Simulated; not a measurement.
# LiBa2OsO5, PBEsol: a self-consistent calculation at fixed positions

Program: an electronic-structure code (development build), plane waves with its own PAW datasets. The cell is a crystal's, with a point defect. It was generated, and needn't be a real material.

## Input

Lengths are in Å, energies in eV and positions fractional. Keys for the starting density, mixing and convergence are left out.

```yaml
crystal:
  lattice:
    - [0.031845, 3.986572, 3.952138]
    - [4.098641, -0.041882, 4.025865]
    - [4.078396, 4.040054, -0.021638]
  atoms:
    - { symbol: Li, position: [0.450929, 0.542227, 0.502022] }
    - { symbol: Ba, position: [0.223053, 0.204242, 0.286094] }
    - { symbol: Ba, position: [0.773968, 0.70307, 0.780642] }
    - { symbol: Os, position: [0.028414, 0.002027, 0.005941] }
    - { symbol: O, position: [0.30712, 0.725802, 0.226683] }
    - { symbol: O, position: [0.24275, 0.764453, 0.760261] }
    - { symbol: O, position: [0.752517, 0.242692, 0.768888] }
    - { symbol: O, position: [0.236343, 0.262087, 0.770228] }
    - { symbol: O, position: [0.746407, 0.764961, 0.23834] }
kpoints:
  mp_grid: { grid: [4, 4, 4], shift: [0.0, 0.0, 0.5] }
magnetization:
  spin_polarized: false
scf:
  occupations: { method: fermi_dirac, width: 0.0237 }
  lower_state_search: "off"
hamiltonian:
  pseudopotentials: { kind: paw }
  xc: pbesol
basis:
  ecutwfc: 420
```

## Result

- Free energy: -25986.6107 eV per cell, -2887.4012 eV per atom (its zero depends on the PAW datasets)
- Energy extrapolated to zero smearing: -25986.6007 eV per cell
- Valence electrons: 69
- k-points at the start of the run: 32
- Spin: not polarised

Electrons near each atom are the smooth valence density's integral over a sphere (radii in Å: Li 1.40, Ba 1.40, Os 1.40, O 0.95). The spheres may overlap, only waves up to 11 Å⁻¹ are summed, and the values aren't ionic charges.

| Atom | Electrons |
|---|---|
| Li 1 | 3.98 |
| Ba 2 | 7.42 |
| Ba 3 | 7.43 |
| Os 4 | 15.18 |
| O 5 | 5.64 |
| O 6 | 5.60 |
| O 7 | 5.56 |
| O 8 | 5.66 |
| O 9 | 5.56 |

Long-wave Fourier components of the smooth valence density, as its integral over the cell times exp(-iG·r), in electrons:

| h k l | d, Å | Re | Im |
|---|---|---|---|
| 0 1 0 | 4.712 | 9.96 | 5.90 |
| 0 0 1 | 4.681 | 12.5 | 5.03 |
| 1 1 1 | 4.646 | 7.95 | 2.56 |
| 1 0 0 | 4.598 | 10.4 | -7.82 |
| 0 1 1 | 4.072 | 18.1 | -1.35 |
| 1 0 1 | 4.033 | 7.88 | 2.30 |
| 1 1 0 | 3.999 | 8.31 | -5.93 |
| 0 1 -1 | 2.874 | 2.82 | 2.43 |
| 1 2 1 | 2.872 | 11.7 | 2.11 |
| 1 1 2 | 2.870 | 11.9 | -2.42 |
| 1 -1 0 | 2.861 | 12.1 | 0.95 |
| 1 0 -1 | 2.835 | 11.2 | -2.08 |
| 2 1 1 | 2.807 | 2.54 | -0.12 |
| 0 2 1 | 2.462 | 2.37 | -3.58 |

This state isn't known to be the ground state.
